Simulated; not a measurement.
# F6Cs2MnIr, a composed functional: a self-consistent calculation at fixed positions

Program: an electronic-structure code (development build), plane waves with its own PAW datasets. The cell is a known structure type with other elements put in, at an estimated volume. It was generated, and needn't be a real material.

## Input

Lengths are in Å, energies in eV and positions fractional. Keys for the starting density, mixing and convergence are left out.

```yaml
crystal:
  lattice:
    - [0.0, 5.873624, 0.0]
    - [5.873624, 0.0, 0.0]
    - [2.936812, 2.936812, -4.305503]
  atoms:
    - { symbol: F, position: [0.218, 0.218, 0.564] }
    - { symbol: F, position: [0.782, 0.782, 0.436] }
    - { symbol: F, position: [0.21, 0.21, 0.0] }
    - { symbol: F, position: [0.21, 0.79, 0.0] }
    - { symbol: F, position: [0.79, 0.79, 0.0] }
    - { symbol: F, position: [0.79, 0.21, 0.0] }
    - { symbol: Cs, position: [0.25, 0.75, 0.5] }
    - { symbol: Cs, position: [0.75, 0.25, 0.5] }
    - { symbol: Mn, position: [0.0, 0.0, 0.0] }
    - { symbol: Ir, position: [0.5, 0.5, 0.0] }
kpoints:
  mp_grid: { grid: [4, 4, 4], shift: [0.0, 0.0, 0.0] }
magnetization:
  spin_polarized: false
scf:
  occupations: { method: fermi_dirac }
  lower_state_search: "off"
hamiltonian:
  pseudopotentials: { kind: paw }
  xc: { exchange: r2scan, correlation: pbesol }
basis:
  ecutwfc: 500
```

## Result

- Free energy: -32130.0176 eV per cell, -3213.0018 eV per atom (its zero depends on the PAW datasets)
- Energy extrapolated to zero smearing: -32129.7316 eV per cell
- Valence electrons: 92
- k-points at the start of the run: 13
- Spin: not polarised

Electrons near each atom are the smooth valence density's integral over a sphere (radii in Å: F 0.96, Cs 1.40, Mn 1.40, Ir 1.40). The spheres may overlap, only waves up to 11 Å⁻¹ are summed, and the values aren't ionic charges.

| Atom | Electrons |
|---|---|
| F 1 | 6.78 |
| F 2 | 6.78 |
| F 3 | 6.83 |
| F 4 | 6.83 |
| F 5 | 6.83 |
| F 6 | 6.83 |
| Cs 7 | 6.75 |
| Cs 8 | 6.75 |
| Mn 9 | 17.28 |
| Ir 10 | 15.45 |

Long-wave Fourier components of the smooth valence density, as its integral over the cell times exp(-iG·r), in electrons:

| h k l | d, Å | Re | Im |
|---|---|---|---|
| 0 1 0 | 4.852 | 7.98 | 0.00 |
| 0 1 1 | 4.852 | 7.98 | 0.00 |
| 1 0 0 | 4.852 | 7.98 | 0.00 |
| 1 0 1 | 4.852 | 7.98 | 0.00 |
| 0 0 1 | 4.306 | 28.3 | 0.00 |
| 1 1 1 | 4.153 | 28.8 | 0.00 |
| 1 -1 0 | 4.153 | 28.8 | 0.00 |
| 1 1 0 | 2.989 | 17.4 | 0.00 |
| 1 1 2 | 2.989 | 17.4 | 0.00 |
| 1 -1 1 | 2.989 | 17.4 | 0.00 |
| 1 -1 -1 | 2.989 | 17.4 | 0.00 |
| 0 2 1 | 2.937 | 17.5 | 0.00 |
| 2 0 1 | 2.937 | 17.5 | 0.00 |
| 0 1 2 | 2.579 | 0.03 | 0.00 |

This state isn't known to be the ground state.
